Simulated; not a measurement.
# SeK, PBE: a self-consistent calculation at fixed positions

Program: an electronic-structure code (development build), plane waves with its own PAW datasets. The cell is a known structure type with other elements put in, at an estimated volume. It was generated, and needn't be a real material.

## Input

Lengths are in Å, energies in eV and positions fractional. Keys for the starting density, mixing and convergence are left out.

```yaml
crystal:
  lattice:
    - [0.0, 3.283762, 3.283762]
    - [3.283762, 0.0, 3.283762]
    - [3.283762, 3.283762, 0.0]
  atoms:
    - { symbol: Se, position: [0.5, 0.5, 0.5] }
    - { symbol: K, position: [0.0, 0.0, 0.0] }
kpoints:
  mp_grid: { grid: [5, 5, 5], shift: [0.0, 0.0, 0.0] }
magnetization:
  spin_polarized: false
scf:
  occupations: { method: gaussian, width: 0.1719 }
  lower_state_search: "off"
hamiltonian:
  pseudopotentials: { kind: paw }
  xc: pbe
basis:
  ecutwfc: 420
```

## Result

- Free energy: -7007.7482 eV per cell, -3503.8741 eV per atom (its zero depends on the PAW datasets)
- Energy extrapolated to zero smearing: -7007.7045 eV per cell
- Valence electrons: 25
- k-points at the start of the run: 10
- Spin: not polarised

Electrons near each atom are the smooth valence density's integral over a sphere (radii in Å: Se 1.40, K 1.40). The spheres may overlap, only waves up to 11 Å⁻¹ are summed, and the values aren't ionic charges.

| Atom | Electrons |
|---|---|
| Se 1 | 14.81 |
| K 2 | 7.83 |

Long-wave Fourier components of the smooth valence density, as its integral over the cell times exp(-iG·r), in electrons:

| h k l | d, Å | Re | Im |
|---|---|---|---|
| 0 1 0 | 3.792 | -6.38 | 0.00 |
| 1 0 0 | 3.792 | -6.38 | 0.00 |
| 0 0 1 | 3.792 | -6.38 | 0.00 |
| 1 1 1 | 3.792 | -6.38 | 0.00 |
| 0 1 1 | 3.284 | 16.9 | 0.00 |
| 1 0 1 | 3.284 | 16.9 | 0.00 |
| 1 1 0 | 3.284 | 16.9 | 0.00 |
| 1 -1 0 | 2.322 | 12.7 | 0.00 |
| 0 1 -1 | 2.322 | 12.7 | 0.00 |
| 1 0 -1 | 2.322 | 12.7 | 0.00 |
| 1 2 1 | 2.322 | 12.7 | 0.00 |
| 2 1 1 | 2.322 | 12.7 | 0.00 |
| 1 1 2 | 2.322 | 12.7 | 0.00 |
| 0 1 2 | 1.980 | -4.77 | 0.00 |

This state isn't known to be the ground state.
